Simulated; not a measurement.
# MnKCs2F6, a composed functional: a self-consistent calculation at fixed positions

Program: an electronic-structure code (development build), plane waves with its own PAW datasets. The cell is a slab in vacuum. It was generated, and needn't be a real material.

## Input

Lengths are in Å, energies in eV and positions fractional. Keys for the starting density, mixing and convergence are left out.

```yaml
crystal:
  lattice:
    - [6.233246, 0.0, 0.0]
    - [-3.479129, 5.47784, 0.0]
    - [0.0, 0.0, 20.85903758]
  atoms:
    - { symbol: Mn, position: [0.239436, 0.820291, 0.52381742] }
    - { symbol: K, position: [0.568639, 0.461457, 0.40749723] }
    - { symbol: Cs, position: [0.52907, 0.437398, 0.59250277] }
    - { symbol: Cs, position: [0.841795, 0.107289, 0.46383722] }
    - { symbol: F, position: [0.493303, 0.935497, 0.57784648] }
    - { symbol: F, position: [0.954863, 0.63932, 0.48725244] }
    - { symbol: F, position: [0.367518, 0.066911, 0.4759296] }
    - { symbol: F, position: [0.089738, 0.463301, 0.58467775] }
    - { symbol: F, position: [0.060242, 0.949135, 0.5737253] }
    - { symbol: F, position: [0.313443, 0.617044, 0.47638255] }
kpoints:
  mp_grid: { grid: [4, 4, 1], shift: [0.5, 0.0, 0.0] }
magnetization:
  spin_polarized: false
scf:
  occupations: { method: fermi_dirac, width: 0.0302 }
  lower_state_search: "off"
hamiltonian:
  pseudopotentials: { kind: paw }
  xc:
    exchange: { pbe: { weight: 1.0, kappa: 0.839, mu: 0.2008 } }
    correlation: pbe
efield:
  axis: 3
  dipole_correction: true
basis:
  ecutwfc: 420
```

## Result

- Free energy: -21577.9555 eV per cell, -2157.7955 eV per atom (its zero depends on the PAW datasets)
- Energy extrapolated to zero smearing: -21577.9044 eV per cell
- Valence electrons: 84
- k-points at the start of the run: 8
- Spin: not polarised

Electrons near each atom are the smooth valence density's integral over a sphere (radii in Å: Mn 1.40, K 1.40, Cs 1.40, F 0.96). The spheres may overlap, only waves up to 11 Å⁻¹ are summed, and the values aren't ionic charges.

| Atom | Electrons |
|---|---|
| Mn 1 | 16.72 |
| K 2 | 7.82 |
| Cs 3 | 6.69 |
| Cs 4 | 6.69 |
| F 5 | 6.72 |
| F 6 | 6.79 |
| F 7 | 6.81 |
| F 8 | 6.63 |
| F 9 | 6.65 |
| F 10 | 6.71 |

Long-wave Fourier components of the smooth valence density, as its integral over the cell times exp(-iG·r), in electrons:

| h k l | d, Å | Re | Im |
|---|---|---|---|
| 0 0 1 | 20.859 | -77.1 | 7.66 |
| 0 0 2 | 10.430 | 59.0 | -12.9 |
| 0 0 3 | 6.953 | -35.8 | 13.8 |
| 1 -1 0 | 5.569 | -13.9 | -11.1 |
| 0 1 0 | 5.478 | 0.45 | 13.8 |
| 1 -1 1 | 5.380 | 14.1 | 6.42 |
| 1 -1 -1 | 5.380 | 15.0 | 14.3 |
| 0 1 1 | 5.298 | -4.76 | -11.1 |
| 0 1 -1 | 5.298 | 1.08 | -17.0 |
| 1 0 0 | 5.262 | -3.51 | -19.1 |
| 0 0 4 | 5.215 | 14.5 | -10.2 |
| 1 0 1 | 5.102 | 7.70 | 21.7 |
| 1 0 -1 | 5.102 | -3.34 | 16.0 |
| 1 -1 2 | 4.912 | -15.6 | -1.61 |

This state isn't known to be the ground state.
